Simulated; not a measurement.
# Ce12Ru4, revPBE: a self-consistent calculation at fixed positions

Program: an electronic-structure code (development build), plane waves with its own PAW datasets. The cell is strained, with displaced atoms. It was generated, and needn't be a real material.

## Input

Lengths are in Å, energies in eV and positions fractional. Keys for the starting density, mixing and convergence are left out.

```yaml
crystal:
  lattice:
    - [7.21965219, 0.01511291, -0.00870136]
    - [0.02058253, 9.8500217, -0.02091111]
    - [-0.00771251, -0.01360929, 6.37497638]
  atoms:
    - { symbol: Ce, position: [0.16996646, 0.06081871, 0.66504876] }
    - { symbol: Ce, position: [0.3276005, 0.94032986, 0.17202811] }
    - { symbol: Ce, position: [0.66272158, 0.43998848, 0.82316824] }
    - { symbol: Ce, position: [0.83111904, 0.56287257, 0.33008602] }
    - { symbol: Ce, position: [0.83789805, 0.93221936, 0.32866921] }
    - { symbol: Ce, position: [0.68122377, 0.06290875, 0.84890028] }
    - { symbol: Ce, position: [0.31975502, 0.55728608, 0.17905717] }
    - { symbol: Ce, position: [0.17021932, 0.43693095, 0.67132588] }
    - { symbol: Ce, position: [0.04515821, 0.2596883, 0.16128204] }
    - { symbol: Ce, position: [0.45232142, 0.75752647, 0.64690957] }
    - { symbol: Ce, position: [0.54349168, 0.26041416, 0.35339796] }
    - { symbol: Ce, position: [0.96705636, 0.75068996, 0.85311544] }
    - { symbol: Ru, position: [0.35784373, 0.23707305, 0.94281156] }
    - { symbol: Ru, position: [0.13330132, 0.75824276, 0.49027189] }
    - { symbol: Ru, position: [0.86438306, 0.25356975, 0.53500708] }
    - { symbol: Ru, position: [0.6231083, 0.74766676, 0.0330934] }
kpoints:
  mp_grid: { grid: [3, 2, 3], shift: [0.0, 0.0, 0.5] }
magnetization:
  spin_polarized: false
scf:
  occupations: { method: fermi_dirac }
  lower_state_search: "off"
hamiltonian:
  pseudopotentials: { kind: paw }
  xc: revpbe
basis:
  ecutwfc: 420
```

## Result

- Free energy: -102529.2166 eV per cell, -6408.0760 eV per atom (its zero depends on the PAW datasets)
- Energy extrapolated to zero smearing: -102528.1010 eV per cell
- Valence electrons: 208
- k-points at the start of the run: 10
- Spin: not polarised

Electrons near each atom are the smooth valence density's integral over a sphere (radii in Å: Ce 1.40, Ru 1.40). The spheres may overlap, only waves up to 11 Å⁻¹ are summed, and the values aren't ionic charges.

| Atom | Electrons |
|---|---|
| Ce 1 | 9.43 |
| Ce 2 | 9.38 |
| Ce 3 | 9.38 |
| Ce 4 | 9.39 |
| Ce 5 | 9.40 |
| Ce 6 | 9.38 |
| Ce 7 | 9.38 |
| Ce 8 | 9.40 |
| Ce 9 | 9.51 |
| Ce 10 | 9.56 |
| Ce 11 | 9.48 |
| Ce 12 | 9.52 |
| Ru 13 | 15.23 |
| Ru 14 | 15.38 |
| Ru 15 | 15.28 |
| Ru 16 | 15.19 |

Long-wave Fourier components of the smooth valence density, as its integral over the cell times exp(-iG·r), in electrons:

| h k l | d, Å | Re | Im |
|---|---|---|---|
| 0 1 0 | 9.850 | 0.44 | 0.10 |
| 1 0 0 | 7.220 | 1.42 | -2.61 |
| 0 0 1 | 6.375 | -1.69 | 2.98 |
| 1 1 0 | 5.835 | 0.77 | -1.84 |
| 1 -1 0 | 5.811 | -0.35 | -1.37 |
| 0 1 -1 | 5.362 | -4.71 | -0.64 |
| 0 1 1 | 5.341 | 7.65 | 1.41 |
| 0 2 0 | 4.925 | -38.6 | 2.83 |
| 1 0 -1 | 4.784 | -33.3 | 0.89 |
| 1 0 1 | 4.773 | -27.9 | 0.19 |
| 1 1 -1 | 4.314 | -31.1 | -0.78 |
| 1 -1 1 | 4.296 | 32.4 | 1.85 |
| 1 1 1 | 4.295 | -34.2 | 1.15 |
| 1 -1 -1 | 4.293 | 26.8 | 2.67 |

This state isn't known to be the ground state.
